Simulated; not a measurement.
# Sr2MnO4, r2SCAN: a self-consistent calculation at fixed positions

Program: an electronic-structure code (development build), plane waves with its own PAW datasets. The cell matches entry 1008125 of the Crystallography Open Database, at 1.043 times its volume per atom.

## Input

Lengths are in Å, energies in eV and positions fractional. Keys for the starting density, mixing and convergence are left out.

```yaml
crystal:
  lattice:
    - [-1.92033065, 1.92033065, 6.33653334]
    - [1.92033065, -1.92033065, 6.33653334]
    - [1.92033065, 1.92033065, -6.33653334]
  atoms:
    - { symbol: Sr, position: [0.356, 0.356, 0.0] }
    - { symbol: Sr, position: [0.644, 0.644, 0.0] }
    - { symbol: Mn, position: [0.0, 0.0, 0.0] }
    - { symbol: O, position: [0.5, 0.0, 0.5] }
    - { symbol: O, position: [0.0, 0.5, 0.5] }
    - { symbol: O, position: [0.157, 0.157, 0.0] }
    - { symbol: O, position: [0.843, 0.843, 0.0] }
kpoints:
  mp_grid: { grid: [5, 5, 7], shift: [0.0, 0.0, 0.0] }
magnetization:
  spin_polarized: true
scf:
  occupations: { method: fermi_dirac, width: 0.039 }
hamiltonian:
  pseudopotentials: { kind: paw }
  xc: r2scan
basis:
  ecutwfc: 500
```

## Result

- Free energy: -13297.4280 eV per cell, -1899.6326 eV per atom (its zero depends on the PAW datasets)
- Energy extrapolated to zero smearing: -13297.4277 eV per cell
- Valence electrons: 59
- k-points at the start of the run: 54
- Spin: collinear
- Total spin moment of the cell: about 3.0 μB

Electrons near each atom are the smooth valence density's integral over a sphere (radii in Å: Sr 1.40, Mn 1.40, O 0.95). The spheres may overlap, only waves up to 11 Å⁻¹ are summed, and the values aren't ionic charges. The spin moments are the program's own, from other spheres that don't overlap.

| Atom | Electrons | Spin moment, μB |
|---|---|---|
| Sr 1 | 8.08 | 0.00 |
| Sr 2 | 8.08 | 0.00 |
| Mn 3 | 15.40 | 2.51 |
| O 4 | 5.76 | 0.06 |
| O 5 | 5.76 | 0.06 |
| O 6 | 5.65 | 0.01 |
| O 7 | 5.65 | 0.01 |

Long-wave Fourier components of the smooth valence density, as its integral over the cell times exp(-iG·r), in electrons:

| h k l | d, Å | Re | Im |
|---|---|---|---|
| 1 1 -1 | 6.337 | 16.6 | 0.00 |
| 1 0 -1 | 3.676 | 9.76 | 0.00 |
| 0 1 0 | 3.676 | 9.76 | 0.00 |
| 0 1 -1 | 3.676 | 9.76 | 0.00 |
| 1 0 0 | 3.676 | 9.76 | 0.00 |
| 2 2 -2 | 3.168 | 4.35 | 0.00 |
| 1 2 -2 | 2.842 | 9.05 | 0.00 |
| 1 2 -1 | 2.842 | 9.05 | 0.00 |
| 2 1 -2 | 2.842 | 9.05 | 0.00 |
| 2 1 -1 | 2.842 | 9.05 | 0.00 |
| 0 0 1 | 2.716 | 17.8 | 0.00 |
| 1 -1 0 | 2.716 | 17.8 | 0.00 |
| 0 2 -1 | 2.496 | -3.74 | 0.00 |
| 1 1 -2 | 2.496 | -3.74 | 0.00 |

This state isn't known to be the ground state.
